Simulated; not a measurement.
# OsF6K, PBE: a self-consistent calculation at fixed positions

Program: an electronic-structure code (development build), plane waves with its own PAW datasets. The cell matches entry 4031639 of the Crystallography Open Database, at 1.036 times its volume per atom.

## Input

Lengths are in Å, energies in eV and positions fractional. Keys for the starting density, mixing and convergence are left out.

```yaml
crystal:
  lattice:
    - [5.050541, 0.0, 0.0]
    - [-0.631252, 5.010934, 0.0]
    - [-0.631252, -0.715758, 4.959559]
  atoms:
    - { symbol: Os, position: [0.0, 0.0, 0.0] }
    - { symbol: F, position: [0.717, 0.789, 0.103] }
    - { symbol: F, position: [0.103, 0.717, 0.789] }
    - { symbol: F, position: [0.789, 0.103, 0.717] }
    - { symbol: F, position: [0.283, 0.211, 0.897] }
    - { symbol: F, position: [0.897, 0.283, 0.211] }
    - { symbol: F, position: [0.211, 0.897, 0.283] }
    - { symbol: K, position: [0.5, 0.5, 0.5] }
kpoints:
  mp_grid: { grid: [4, 4, 4], shift: [0.5, 0.5, 0.5] }
magnetization:
  spin_polarized: false
scf:
  occupations: { method: fermi_dirac }
  lower_state_search: "off"
hamiltonian:
  pseudopotentials: { kind: paw }
  xc: pbe
basis:
  ecutwfc: 420
```

## Result

- Free energy: -17772.0336 eV per cell, -2221.5042 eV per atom (its zero depends on the PAW datasets)
- Energy extrapolated to zero smearing: -17771.8424 eV per cell
- Valence electrons: 67
- k-points at the start of the run: 12
- Spin: not polarised

Electrons near each atom are the smooth valence density's integral over a sphere (radii in Å: Os 1.40, F 0.96, K 1.40). The spheres may overlap, only waves up to 11 Å⁻¹ are summed, and the values aren't ionic charges.

| Atom | Electrons |
|---|---|
| Os 1 | 16.38 |
| F 2 | 6.76 |
| F 3 | 6.76 |
| F 4 | 6.76 |
| F 5 | 6.76 |
| F 6 | 6.76 |
| F 7 | 6.76 |
| K 8 | 7.78 |

Long-wave Fourier components of the smooth valence density, as its integral over the cell times exp(-iG·r), in electrons:

| h k l | d, Å | Re | Im |
|---|---|---|---|
| 0 0 1 | 4.960 | 16.2 | 0.00 |
| 0 1 0 | 4.960 | 16.2 | 0.00 |
| 1 0 0 | 4.960 | 16.2 | 0.00 |
| 0 1 -1 | 3.788 | 13.6 | 0.00 |
| 1 0 -1 | 3.788 | 13.6 | 0.00 |
| 1 -1 0 | 3.788 | 13.6 | 0.00 |
| 0 1 1 | 3.280 | 17.3 | 0.00 |
| 1 1 0 | 3.280 | 17.3 | 0.00 |
| 1 0 1 | 3.280 | 17.3 | 0.00 |
| 1 1 -1 | 3.010 | 10.5 | 0.00 |
| 1 -1 1 | 3.010 | 10.5 | 0.00 |
| 1 -1 -1 | 3.010 | 10.5 | 0.00 |
| 1 1 1 | 2.525 | -19.7 | 0.00 |
| 0 0 2 | 2.480 | -3.45 | 0.00 |

This state isn't known to be the ground state.
